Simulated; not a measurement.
# HfP, r2SCAN: a self-consistent calculation at fixed positions

Program: an electronic-structure code (development build), plane waves with its own PAW datasets. The system is an isolated atom, molecule or cluster in a periodic box.

## Input

Lengths are in Å, energies in eV and positions fractional. Keys for the starting density, mixing and convergence are left out.

```yaml
crystal:
  lattice:
    - [13.049306, 0.0, 0.0]
    - [0.0, 13.049306, 0.0]
    - [0.0, 0.0, 13.049306]
  atoms:
    - { symbol: Hf, position: [0.5, 0.5, 0.397525728], spin: 0.5 }
    - { symbol: P, position: [0.5, 0.5, 0.602474272], spin: 0.5 }
kpoints:
  mp_grid: { grid: [1, 1, 1], shift: [0.0, 0.0, 0.0] }
magnetization:
  spin_polarized: true
scf:
  occupations: { method: fermi_dirac }
hamiltonian:
  pseudopotentials: { kind: paw }
  xc: r2scan
basis:
  ecutwfc: 500
```

## Result

- Free energy: -16485.1606 eV per cell, -8242.5803 eV per atom (its zero depends on the PAW datasets)
- Energy extrapolated to zero smearing: -16485.1521 eV per cell
- Valence electrons: 31
- k-points at the start of the run: 1 (the crystal's symmetry wasn't imposed)
- Spin: collinear
- Total spin moment of the cell: about 1.0 μB

Electrons near each atom are the smooth valence density's integral over a sphere (radii in Å: Hf 1.40, P 1.39). The spheres may overlap, only waves up to 11 Å⁻¹ are summed, and the values aren't ionic charges. The spin moments are the program's own, from other spheres that don't overlap.

| Atom | Electrons | Spin moment, μB |
|---|---|---|
| Hf 1 | 23.66 | -0.16 |
| P 2 | 4.00 | 0.67 |

Long-wave Fourier components of the smooth valence density, as its integral over the cell times exp(-iG·r), in electrons:

| h k l | d, Å | Re | Im |
|---|---|---|---|
| 0 0 1 | 13.049 | -24.1 | -11.9 |
| 0 1 0 | 13.049 | -30.0 | 0.00 |
| 1 0 0 | 13.049 | -30.0 | 0.00 |
| 0 1 1 | 9.227 | 23.3 | 11.7 |
| 0 1 -1 | 9.227 | 23.3 | -11.7 |
| 1 0 1 | 9.227 | 23.3 | 11.7 |
| 1 0 -1 | 9.227 | 23.3 | -11.7 |
| 1 1 0 | 9.227 | 29.0 | 0.00 |
| 1 -1 0 | 9.227 | 29.0 | 0.00 |
| 1 1 1 | 7.534 | -22.6 | -11.5 |
| 1 1 -1 | 7.534 | -22.6 | 11.5 |
| 1 -1 1 | 7.534 | -22.6 | -11.5 |
| 1 -1 -1 | 7.534 | -22.6 | 11.5 |
| 0 0 2 | 6.525 | 7.88 | 18.2 |

This state isn't known to be the ground state.
